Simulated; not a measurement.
# Ba2CaTeO6, a composed functional: a self-consistent calculation at fixed positions

Program: an electronic-structure code (development build), plane waves with its own PAW datasets. The cell is strained, with displaced atoms. It was generated, and needn't be a real material.

## Input

Lengths are in Å, energies in eV and positions fractional. Keys for the starting density, mixing and convergence are left out.

```yaml
crystal:
  lattice:
    - [0.061421, 4.232449, 4.185375]
    - [4.244249, 0.046321, 4.200475]
    - [4.267119, 4.270419, 0.023451]
  atoms:
    - { symbol: Ba, position: [0.222472, 0.23831, 0.229224] }
    - { symbol: Ba, position: [0.791842, 0.766316, 0.704176] }
    - { symbol: Ca, position: [0.99342, 0.95936, 0.038759] }
    - { symbol: Te, position: [0.512454, 0.519996, 0.47195] }
    - { symbol: O, position: [0.675002, 0.280276, 0.297224] }
    - { symbol: O, position: [0.27672, 0.692597, 0.293622] }
    - { symbol: O, position: [0.284035, 0.742001, 0.736209] }
    - { symbol: O, position: [0.730476, 0.265301, 0.695515] }
    - { symbol: O, position: [0.248011, 0.228941, 0.739222] }
    - { symbol: O, position: [0.706107, 0.7364, 0.295599] }
kpoints:
  mp_grid: { grid: [4, 4, 4], shift: [0.0, 0.5, 0.5] }
magnetization:
  spin_polarized: false
scf:
  occupations: { method: methfessel_paxton, width: 0.0202 }
  lower_state_search: "off"
hamiltonian:
  pseudopotentials: { kind: paw }
  xc: { exchange: rpbe, correlation: pbe }
basis:
  ecutwfc: 420
```

## Result

- Free energy: -24148.0158 eV per cell, -2414.8016 eV per atom (its zero depends on the PAW datasets)
- Energy extrapolated to zero smearing: -24148.0158 eV per cell
- Valence electrons: 82
- k-points at the start of the run: 32
- Spin: not polarised

Electrons near each atom are the smooth valence density's integral over a sphere (radii in Å: Ba 1.40, Ca 1.40, Te 1.40, O 0.95). The spheres may overlap, only waves up to 11 Å⁻¹ are summed, and the values aren't ionic charges.

| Atom | Electrons |
|---|---|
| Ba 1 | 7.38 |
| Ba 2 | 7.40 |
| Ca 3 | 8.80 |
| Te 4 | 16.15 |
| O 5 | 5.85 |
| O 6 | 5.88 |
| O 7 | 5.68 |
| O 8 | 5.77 |
| O 9 | 5.61 |
| O 10 | 5.95 |

Long-wave Fourier components of the smooth valence density, as its integral over the cell times exp(-iG·r), in electrons:

| h k l | d, Å | Re | Im |
|---|---|---|---|
| 1 1 1 | 4.913 | -8.86 | -0.04 |
| 0 0 1 | 4.877 | -13.1 | -3.63 |
| 0 1 0 | 4.842 | -7.24 | 3.05 |
| 1 0 0 | 4.819 | -8.61 | 0.37 |
| 1 0 1 | 4.228 | 19.3 | -1.62 |
| 0 1 1 | 4.224 | 18.7 | 2.04 |
| 1 1 0 | 4.181 | 18.1 | -0.54 |
| 1 1 2 | 3.018 | 13.3 | 2.94 |
| 1 2 1 | 2.985 | 11.7 | 2.45 |
| 2 1 1 | 2.975 | 12.0 | -2.69 |
| 0 1 -1 | 2.970 | 12.6 | -3.86 |
| 1 -1 0 | 2.959 | 13.8 | -0.96 |
| 1 0 -1 | 2.958 | 13.3 | -6.83 |
| 1 2 2 | 2.566 | 0.00 | -0.35 |

This state isn't known to be the ground state.
